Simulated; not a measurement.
# Ba2BiGaO6, a composed functional: a self-consistent calculation at fixed positions

Program: an electronic-structure code (development build), plane waves with its own PAW datasets. The cell is a known structure type with other elements put in, then strained and with its atoms displaced. It was generated, and needn't be a real material.

## Input

Lengths are in Å, energies in eV and positions fractional. Keys for the starting density, mixing and convergence are left out.

```yaml
crystal:
  lattice:
    - [-0.022278, 4.180396, 4.059722]
    - [4.024044, -0.077721, 4.115165]
    - [4.017809, 4.229604, -0.071486]
  atoms:
    - { symbol: Ba, position: [0.258474, 0.251319, 0.247978] }
    - { symbol: Ba, position: [0.742227, 0.749135, 0.748466] }
    - { symbol: Bi, position: [0.992491, 0.013104, 0.996848] }
    - { symbol: Ga, position: [0.506109, 0.506819, 0.495293] }
    - { symbol: O, position: [0.746066, 0.253082, 0.235035] }
    - { symbol: O, position: [0.24449, 0.756693, 0.237162] }
    - { symbol: O, position: [0.237619, 0.749414, 0.755467] }
    - { symbol: O, position: [0.738045, 0.261213, 0.757624] }
    - { symbol: O, position: [0.255018, 0.22365, 0.756185] }
    - { symbol: O, position: [0.76107, 0.757163, 0.251894] }
kpoints:
  mp_grid: { grid: [2, 2, 2], shift: [0, 0, 0] }
magnetization:
  spin_polarized: false
scf:
  occupations: { method: fermi_dirac }
hamiltonian:
  pseudopotentials: { kind: paw }
  xc:
    exchange: pbe
    correlation: pbe
    exx: { coeff: 0.167, omega: 0.126 }
basis:
  ecutwfc: 420
```

## Result

The hybrid ran on the mesh above. Its free energy and density were then corrected to a 4×4×4 mesh, by adding the change that a PBE run showed between the two meshes.

- Free energy: -31494.8191 eV per cell, -3149.4819 eV per atom (its zero depends on the PAW datasets)
- Valence electrons: 84
- k-points at the start of the run: 8
- Spin: not polarised

Electrons near each atom are the smooth valence density's integral over a sphere (radii in Å: Ba 1.40, Bi 1.40, Ga 1.40, O 0.95). The spheres may overlap, only waves up to 11 Å⁻¹ are summed, and the values aren't ionic charges.

| Atom | Electrons |
|---|---|
| Ba 1 | 7.38 |
| Ba 2 | 7.38 |
| Bi 3 | 13.59 |
| Ga 4 | 12.03 |
| O 5 | 5.79 |
| O 6 | 5.70 |
| O 7 | 5.74 |
| O 8 | 5.71 |
| O 9 | 5.75 |
| O 10 | 5.74 |

Long-wave Fourier components of the smooth valence density, as its integral over the cell times exp(-iG·r), in electrons:

| h k l | d, Å | Re | Im |
|---|---|---|---|
| 0 1 0 | 4.820 | 1.04 | -0.30 |
| 0 0 1 | 4.811 | 1.87 | -0.07 |
| 1 0 0 | 4.739 | -0.12 | 0.87 |
| 1 1 1 | 4.705 | 3.07 | 0.40 |
| 1 0 1 | 4.242 | 19.9 | -0.22 |
| 1 1 0 | 4.122 | 20.0 | -0.81 |
| 0 1 1 | 4.032 | 19.8 | -1.15 |
| 0 1 -1 | 3.002 | 14.4 | -1.99 |
| 1 -1 0 | 2.933 | 13.8 | -1.51 |
| 1 1 2 | 2.912 | 13.9 | -1.62 |
| 2 1 1 | 2.912 | 13.8 | 0.55 |
| 1 0 -1 | 2.888 | 13.6 | -0.11 |
| 1 2 1 | 2.876 | 13.7 | -2.87 |
| 1 -1 1 | 2.565 | -1.79 | 0.53 |

This state isn't known to be the ground state.
